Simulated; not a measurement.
# Sr8F15, r2SCAN: a self-consistent calculation at fixed positions

Program: an electronic-structure code (development build), plane waves with its own PAW datasets. The cell is a crystal's, with a point defect. It was generated, and needn't be a real material.

## Input

Lengths are in Å, energies in eV and positions fractional. Keys for the starting density, mixing and convergence are left out.

```yaml
crystal:
  lattice:
    - [0.0, 5.79310083, 5.79310083]
    - [5.79310083, 0.0, 5.79310083]
    - [5.79310083, 5.79310083, 0.0]
  atoms:
    - { symbol: Sr, position: [0.0, 0.0, 0.0], spin: 0.25 }
    - { symbol: Sr, position: [0.0, 0.0, 0.5], spin: 0.25 }
    - { symbol: Sr, position: [0.0, 0.5, 0.0], spin: 0.25 }
    - { symbol: Sr, position: [0.0, 0.5, 0.5] }
    - { symbol: Sr, position: [0.5, 0.0, 0.0], spin: 0.25 }
    - { symbol: Sr, position: [0.5, 0.0, 0.5] }
    - { symbol: Sr, position: [0.5, 0.5, 0.0] }
    - { symbol: Sr, position: [0.5, 0.5, 0.5] }
    - { symbol: F, position: [0.125, 0.125, 0.125] }
    - { symbol: F, position: [0.125, 0.125, 0.625] }
    - { symbol: F, position: [0.125, 0.625, 0.125] }
    - { symbol: F, position: [0.125, 0.625, 0.625] }
    - { symbol: F, position: [0.625, 0.125, 0.125] }
    - { symbol: F, position: [0.625, 0.125, 0.625] }
    - { symbol: F, position: [0.625, 0.625, 0.125] }
    - { symbol: F, position: [0.625, 0.625, 0.625] }
    - { symbol: F, position: [0.375, 0.375, 0.375] }
    - { symbol: F, position: [0.375, 0.375, 0.875] }
    - { symbol: F, position: [0.375, 0.875, 0.375] }
    - { symbol: F, position: [0.375, 0.875, 0.875] }
    - { symbol: F, position: [0.875, 0.375, 0.375] }
    - { symbol: F, position: [0.875, 0.375, 0.875] }
    - { symbol: F, position: [0.875, 0.875, 0.375] }
kpoints:
  mp_grid: { grid: [3, 3, 3], shift: [0.0, 0.0, 0.0] }
magnetization:
  spin_polarized: true
scf:
  occupations: { method: fermi_dirac, width: 0.0793 }
hamiltonian:
  pseudopotentials: { kind: paw }
  xc: r2scan
basis:
  ecutwfc: 500
```

## Result

- Free energy: -40638.6250 eV per cell, -1766.8967 eV per atom (its zero depends on the PAW datasets)
- Energy extrapolated to zero smearing: -40638.6248 eV per cell
- Valence electrons: 185
- k-points at the start of the run: 4
- Spin: collinear
- Total spin moment of the cell: about 1.0 μB

Electrons near each atom are the smooth valence density's integral over a sphere (radii in Å: Sr 1.40, F 0.96). The spheres may overlap, only waves up to 11 Å⁻¹ are summed, and the values aren't ionic charges. The spin moments are the program's own, from other spheres that don't overlap.

| Atom | Electrons | Spin moment, μB |
|---|---|---|
| Sr 1 | 8.04 | 0.03 |
| Sr 2 | 8.04 | 0.03 |
| Sr 3 | 8.04 | 0.03 |
| Sr 4 | 8.04 | 0.00 |
| Sr 5 | 8.04 | 0.03 |
| Sr 6 | 8.04 | 0.00 |
| Sr 7 | 8.04 | 0.00 |
| Sr 8 | 8.04 | 0.00 |
| F 9 | 6.75 | 0.01 |
| F 10 | 6.75 | 0.01 |
| F 11 | 6.75 | 0.01 |
| F 12 | 6.75 | 0.01 |
| F 13 | 6.75 | 0.01 |
| F 14 | 6.75 | 0.01 |
| F 15 | 6.75 | 0.01 |
| F 16 | 6.75 | 0.00 |
| F 17 | 6.75 | 0.00 |
| F 18 | 6.75 | 0.00 |
| F 19 | 6.75 | 0.00 |
| F 20 | 6.75 | 0.00 |
| F 21 | 6.75 | 0.00 |
| F 22 | 6.75 | 0.00 |
| F 23 | 6.75 | 0.00 |

Long-wave Fourier components of the smooth valence density, as its integral over the cell times exp(-iG·r), in electrons:

| h k l | d, Å | Re | Im |
|---|---|---|---|
| 0 0 1 | 6.689 | -4.73 | -4.71 |
| 0 1 0 | 6.689 | -4.73 | -4.71 |
| 1 0 0 | 6.689 | -4.73 | -4.71 |
| 1 1 1 | 6.689 | 4.73 | -4.71 |
| 0 1 1 | 5.793 | 0.00 | -6.57 |
| 1 0 1 | 5.793 | 0.00 | -6.57 |
| 1 1 0 | 5.793 | 0.00 | -6.57 |
| 0 1 -1 | 4.096 | -6.14 | 0.00 |
| 1 0 -1 | 4.096 | -6.14 | 0.00 |
| 1 1 2 | 4.096 | 6.14 | 0.00 |
| 1 2 1 | 4.096 | 6.14 | 0.00 |
| 1 -1 0 | 4.096 | -6.14 | 0.00 |
| 2 1 1 | 4.096 | 6.14 | 0.00 |
| 0 1 2 | 3.493 | 4.12 | -4.15 |

This state isn't known to be the ground state.
